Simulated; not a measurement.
# SiH4, CAM-B3LYP: a self-consistent calculation at fixed positions

Program: an electronic-structure code (development build), plane waves with its own PAW datasets. The system is an isolated atom, molecule or cluster in a periodic box.

## Input

Lengths are in Å, energies in eV and positions fractional. Keys for the starting density, mixing and convergence are left out.

```yaml
crystal:
  lattice:
    - [12.105766, 0.0, 0.0]
    - [0.0, 11.766475, 0.0]
    - [0.0, 0.0, 12.067913]
  atoms:
    - { symbol: Si, position: [0.474951669, 0.470425527, 0.508140115] }
    - { symbol: H, position: [0.460150715, 0.420630861, 0.404995805] }
    - { symbol: H, position: [0.42704934, 0.584628855, 0.502453176] }
    - { symbol: H, position: [0.596270575, 0.467806637, 0.548259171] }
    - { symbol: H, position: [0.403729425, 0.415371145, 0.595004195] }
kpoints:
  mp_grid: { grid: [1, 1, 1], shift: [0, 0, 0] }
magnetization:
  spin_polarized: false
scf:
  occupations: { method: fermi_dirac }
hamiltonian:
  pseudopotentials: { kind: paw }
  xc: cam_b3lyp
basis:
  ecutwfc: 420
```

## Result

- Free energy: -703.6637 eV per cell, -140.7327 eV per atom (its zero depends on the PAW datasets)
- Valence electrons: 8
- k-points at the start of the run: 1
- Spin: not polarised

Electrons near each atom are the smooth valence density's integral over a sphere (radii in Å: Si 1.40, H 0.66). The spheres may overlap, only waves up to 11 Å⁻¹ are summed, and the values aren't ionic charges.

| Atom | Electrons |
|---|---|
| Si 1 | 4.04 |
| H 2 | 0.79 |
| H 3 | 0.74 |
| H 4 | 0.69 |
| H 5 | 0.72 |

Long-wave Fourier components of the smooth valence density, as its integral over the cell times exp(-iG·r), in electrons:

| h k l | d, Å | Re | Im |
|---|---|---|---|
| 1 0 0 | 12.106 | -7.06 | -1.27 |
| 0 0 1 | 12.068 | -7.20 | 0.52 |
| 0 1 0 | 11.767 | -7.09 | -1.34 |
| 1 0 1 | 8.547 | 6.40 | 0.74 |
| 1 0 -1 | 8.547 | 6.31 | 1.45 |
| 1 1 0 | 8.438 | 6.10 | 2.21 |
| 1 -1 0 | 8.438 | 6.43 | -0.14 |
| 0 1 1 | 8.425 | 6.50 | 0.61 |
| 0 1 -1 | 8.425 | 6.29 | 1.56 |
| 1 1 1 | 6.915 | -5.63 | -1.59 |
| 1 1 -1 | 6.915 | -5.49 | -2.10 |
| 1 -1 1 | 6.915 | -5.72 | 0.46 |
| 1 -1 -1 | 6.915 | -5.77 | -0.33 |
| 2 0 0 | 6.053 | 4.72 | 2.10 |

This state isn't known to be the ground state.
